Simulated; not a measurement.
# Sc2BiSbO6, PBE: a self-consistent calculation at fixed positions

Program: an electronic-structure code (development build), plane waves with its own PAW datasets. The cell is a known structure type with other elements put in, then strained and with its atoms displaced. It was generated, and needn't be a real material.

## Input

Lengths are in Å, energies in eV and positions fractional. Keys for the starting density, mixing and convergence are left out.

```yaml
crystal:
  lattice:
    - [-3.910032, 3.860961, -0.007912]
    - [3.947518, 0.029573, 4.12855]
    - [4.049008, 3.999937, -0.071917]
  atoms:
    - { symbol: Sc, position: [0.202724, 0.433341, 0.248136] }
    - { symbol: Sc, position: [0.745779, 0.462241, 0.779568] }
    - { symbol: Bi, position: [0.988191, 0.984165, 0.012255] }
    - { symbol: Sb, position: [0.48403, 0.995699, 0.487671] }
    - { symbol: O, position: [0.696972, 0.953548, 0.2893] }
    - { symbol: O, position: [0.272375, 0.046292, 0.220623] }
    - { symbol: O, position: [0.264026, 0.022304, 0.698081] }
    - { symbol: O, position: [0.733708, 0.979793, 0.720165] }
    - { symbol: O, position: [0.279559, 0.532358, 0.714619] }
    - { symbol: O, position: [0.783242, 0.49307, 0.25301] }
kpoints:
  mp_grid: { grid: [4, 4, 4], shift: [0.0, 0.5, 0.5] }
magnetization:
  spin_polarized: false
scf:
  occupations: { method: fermi_dirac }
  lower_state_search: "off"
hamiltonian:
  pseudopotentials: { kind: paw }
  xc: pbe
basis:
  ecutwfc: 420
```

## Result

- Free energy: -26552.2746 eV per cell, -2655.2275 eV per atom (its zero depends on the PAW datasets)
- Energy extrapolated to zero smearing: -26552.1345 eV per cell
- Valence electrons: 88
- k-points at the start of the run: 32
- Spin: not polarised

Electrons near each atom are the smooth valence density's integral over a sphere (radii in Å: Sc 1.40, Bi 1.40, Sb 1.40, O 0.95). The spheres may overlap, only waves up to 11 Å⁻¹ are summed, and the values aren't ionic charges.

| Atom | Electrons |
|---|---|
| Sc 1 | 9.28 |
| Sc 2 | 9.24 |
| Bi 3 | 13.35 |
| Sb 4 | 14.89 |
| O 5 | 5.85 |
| O 6 | 5.89 |
| O 7 | 5.82 |
| O 8 | 5.79 |
| O 9 | 5.73 |
| O 10 | 5.74 |

Long-wave Fourier components of the smooth valence density, as its integral over the cell times exp(-iG·r), in electrons:

| h k l | d, Å | Re | Im |
|---|---|---|---|
| 0 0 1 | 4.752 | -3.13 | -2.05 |
| 0 1 1 | 4.643 | -6.47 | -2.01 |
| 1 -1 0 | 4.591 | -1.56 | -0.62 |
| 1 0 0 | 4.579 | -1.58 | -0.20 |
| 0 1 0 | 4.160 | 16.4 | -3.04 |
| 1 -1 -1 | 3.977 | 15.7 | -1.92 |
| 1 0 1 | 3.928 | 15.8 | -0.27 |
| 1 0 -1 | 2.897 | 20.4 | 4.58 |
| 1 -1 1 | 2.884 | 18.9 | -3.82 |
| 1 -2 -1 | 2.853 | 17.9 | -3.90 |
| 0 1 2 | 2.845 | 19.4 | 0.22 |
| 1 1 1 | 2.829 | 17.6 | 9.80 |
| 2 -1 0 | 2.747 | 17.9 | -2.62 |
| 0 1 -1 | 2.518 | -1.62 | 0.57 |

This state isn't known to be the ground state.
